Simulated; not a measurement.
# Ti2S4LiCa, r2SCAN: a self-consistent calculation at fixed positions

Program: an electronic-structure code (development build), plane waves with its own PAW datasets. The cell is a crystal's, with a point defect. It was generated, and needn't be a real material.

## Input

Lengths are in Å, energies in eV and positions fractional. Keys for the starting density, mixing and convergence are left out.

```yaml
crystal:
  lattice:
    - [5.446027, 3.160785, -0.033988]
    - [-1.808319, 3.148621, -0.002971]
    - [-0.027743, -0.022156, 6.436856]
  atoms:
    - { symbol: Ti, position: [0.006144, 0.987654, 0.995842] }
    - { symbol: Ti, position: [0.497827, 0.477884, 0.981848] }
    - { symbol: S, position: [0.15861, 0.517088, 0.232055] }
    - { symbol: S, position: [0.665543, 0.992913, 0.240139] }
    - { symbol: S, position: [0.316691, 0.994744, 0.738296] }
    - { symbol: S, position: [0.828306, 0.493106, 0.760235] }
    - { symbol: Li, position: [0.022016, 0.006356, 0.516977] }
    - { symbol: Ca, position: [0.495385, 0.471037, 0.495586] }
kpoints:
  mp_grid: { grid: [3, 5, 3], shift: [0.0, 0.5, 0.5] }
magnetization:
  spin_polarized: false
scf:
  occupations: { method: fermi_dirac }
  lower_state_search: "off"
hamiltonian:
  pseudopotentials: { kind: paw }
  xc: r2scan
basis:
  ecutwfc: 500
```

## Result

- Free energy: -10671.8697 eV per cell, -1333.9837 eV per atom (its zero depends on the PAW datasets)
- Energy extrapolated to zero smearing: -10671.7815 eV per cell
- Valence electrons: 61
- k-points at the start of the run: 23
- Spin: not polarised

Electrons near each atom are the smooth valence density's integral over a sphere (radii in Å: Ti 1.40, S 1.32, Li 1.40, Ca 1.40). The spheres may overlap, only waves up to 11 Å⁻¹ are summed, and the values aren't ionic charges.

| Atom | Electrons |
|---|---|
| Ti 1 | 10.68 |
| Ti 2 | 10.65 |
| S 3 | 5.42 |
| S 4 | 5.43 |
| S 5 | 5.50 |
| S 6 | 5.43 |
| Li 7 | 2.72 |
| Ca 8 | 8.69 |

Long-wave Fourier components of the smooth valence density, as its integral over the cell times exp(-iG·r), in electrons:

| h k l | d, Å | Re | Im |
|---|---|---|---|
| 0 0 1 | 6.437 | 10.7 | 1.50 |
| 1 0 0 | 6.296 | -5.42 | -1.17 |
| 1 0 -1 | 4.526 | 5.30 | 0.62 |
| 1 0 1 | 4.477 | 5.85 | 0.17 |
| 0 1 0 | 3.631 | -4.35 | -1.28 |
| 0 0 2 | 3.218 | 10.8 | 0.91 |
| 0 1 -1 | 3.165 | 2.89 | 1.03 |
| 0 1 1 | 3.160 | 4.01 | 0.41 |
| 1 1 0 | 3.152 | 17.4 | 2.05 |
| 2 0 0 | 3.148 | 16.6 | -1.17 |
| 1 -1 0 | 3.139 | 16.7 | -3.22 |
| 1 0 -2 | 2.878 | -2.80 | 0.95 |
| 1 0 2 | 2.853 | -4.52 | -2.52 |
| 2 0 -1 | 2.840 | 14.6 | -0.78 |

This state isn't known to be the ground state.
